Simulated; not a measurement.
# BiN2Th2, r2SCAN: a self-consistent calculation at fixed positions

Program: an electronic-structure code (development build), plane waves with its own PAW datasets. The cell is strained, with displaced atoms. It was generated, and needn't be a real material.

## Input

Lengths are in Å, energies in eV and positions fractional. Keys for the starting density, mixing and convergence are left out.

```yaml
crystal:
  lattice:
    - [0.007134, 4.142724, 0.161906]
    - [4.228861, 0.007134, -0.031633]
    - [2.170861, 1.804358, -6.860268]
  atoms:
    - { symbol: Bi, position: [0.024513, 0.030629, 0.988911] }
    - { symbol: "N", position: [0.266113, 0.759372, 0.510531] }
    - { symbol: "N", position: [0.738961, 0.296005, 0.473436] }
    - { symbol: Th, position: [0.360874, 0.301039, 0.314457] }
    - { symbol: Th, position: [0.642533, 0.678982, 0.694917] }
kpoints:
  mp_grid: { grid: [5, 5, 3], shift: [0.0, 0.5, 0.0] }
magnetization:
  spin_polarized: false
scf:
  occupations: { method: fermi_dirac }
  lower_state_search: "off"
hamiltonian:
  pseudopotentials: { kind: paw }
  xc: r2scan
basis:
  ecutwfc: 500
```

## Result

- Free energy: -39676.7440 eV per cell, -7935.3488 eV per atom (its zero depends on the PAW datasets)
- Energy extrapolated to zero smearing: -39676.6970 eV per cell
- Valence electrons: 49
- k-points at the start of the run: 38
- Spin: not polarised

Electrons near each atom are the smooth valence density's integral over a sphere (radii in Å: Bi 1.40, N 1.02, Th 1.40). The spheres may overlap, only waves up to 11 Å⁻¹ are summed, and the values aren't ionic charges.

| Atom | Electrons |
|---|---|
| Bi 1 | 12.93 |
| N 2 | 4.91 |
| N 3 | 4.90 |
| Th 4 | 8.67 |
| Th 5 | 8.51 |

Long-wave Fourier components of the smooth valence density, as the integral over the cell of the density times exp(-iG·r), in electrons:

| h k l | d, Å | Re | Im |
|---|---|---|---|
| 0 0 1 | 6.909 | -3.38 | 0.61 |
| 0 1 1 | 4.061 | 1.40 | -1.56 |
| 1 0 0 | 4.048 | 1.81 | -1.53 |
| 0 1 0 | 4.026 | 4.72 | -2.15 |
| 1 0 1 | 3.878 | 6.14 | -0.55 |
| 0 0 2 | 3.454 | 9.48 | 2.48 |
| 1 0 -1 | 3.203 | 16.3 | -1.72 |
| 0 1 2 | 3.139 | 16.8 | -0.46 |
| 0 1 -1 | 3.091 | 17.6 | -1.76 |
| 1 0 2 | 2.963 | 12.9 | -0.82 |
| 1 1 1 | 2.962 | 7.97 | -0.96 |
| 1 -1 0 | 2.949 | 8.01 | -1.33 |
| 1 -1 -1 | 2.780 | 13.3 | 0.56 |
| 1 1 0 | 2.768 | 10.1 | -3.82 |

This state isn't known to be the ground state.
